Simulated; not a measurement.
# Pd3La, PBE: a self-consistent calculation at fixed positions

Program: an electronic-structure code (development build), plane waves with its own PAW datasets. The cell is strained, with displaced atoms. It was generated, and needn't be a real material.

## Input

Lengths are in Å, energies in eV and positions fractional. Keys for the starting density, mixing and convergence are left out.

```yaml
crystal:
  lattice:
    - [4.316504, 0.001736, 0.015744]
    - [0.001736, 4.236566, -0.02311]
    - [0.015744, -0.02311, 4.198795]
  atoms:
    - { symbol: Pd, position: [0.970822, 0.484282, 0.501761] }
    - { symbol: Pd, position: [0.456522, 0.948111, 0.495013] }
    - { symbol: Pd, position: [0.481161, 0.50231, 0.019184] }
    - { symbol: La, position: [0.005315, 0.046824, 0.998806] }
kpoints:
  mp_grid: { grid: [4, 4, 4], shift: [0.5, 0.5, 0.5] }
magnetization:
  spin_polarized: false
scf:
  occupations: { method: fermi_dirac }
  lower_state_search: "off"
hamiltonian:
  pseudopotentials: { kind: paw }
  xc: pbe
basis:
  ecutwfc: 420
```

## Result

- Free energy: -27171.4892 eV per cell, -6792.8723 eV per atom (its zero depends on the PAW datasets)
- Energy extrapolated to zero smearing: -27171.4484 eV per cell
- Valence electrons: 65
- k-points at the start of the run: 32
- Spin: not polarised

Electrons near each atom are the smooth valence density's integral over a sphere (radii in Å: Pd 1.40, La 1.40). The spheres may overlap, only waves up to 11 Å⁻¹ are summed, and the values aren't ionic charges.

| Atom | Electrons |
|---|---|
| Pd 1 | 17.29 |
| Pd 2 | 17.27 |
| Pd 3 | 17.27 |
| La 4 | 8.40 |

Long-wave Fourier components of the smooth valence density, as its integral over the cell times exp(-iG·r), in electrons:

| h k l | d, Å | Re | Im |
|---|---|---|---|
| 1 0 0 | 4.316 | -7.62 | -3.22 |
| 0 1 0 | 4.236 | -8.97 | 1.51 |
| 0 0 1 | 4.199 | -8.12 | -1.96 |
| 1 1 0 | 3.025 | -5.41 | -10.0 |
| 1 -1 0 | 3.022 | -7.84 | 2.23 |
| 1 0 1 | 3.021 | -8.02 | 1.43 |
| 0 1 -1 | 2.999 | -7.32 | -4.52 |
| 1 0 -1 | 2.998 | -7.43 | -2.38 |
| 0 1 1 | 2.966 | -6.98 | -2.59 |
| 1 -1 1 | 2.468 | 31.6 | 1.34 |
| 1 1 -1 | 2.457 | 29.3 | 9.27 |
| 1 1 1 | 2.451 | 29.2 | 7.29 |
| 1 -1 -1 | 2.438 | 30.8 | 3.16 |
| 2 0 0 | 2.158 | 24.6 | 9.08 |

This state isn't known to be the ground state.
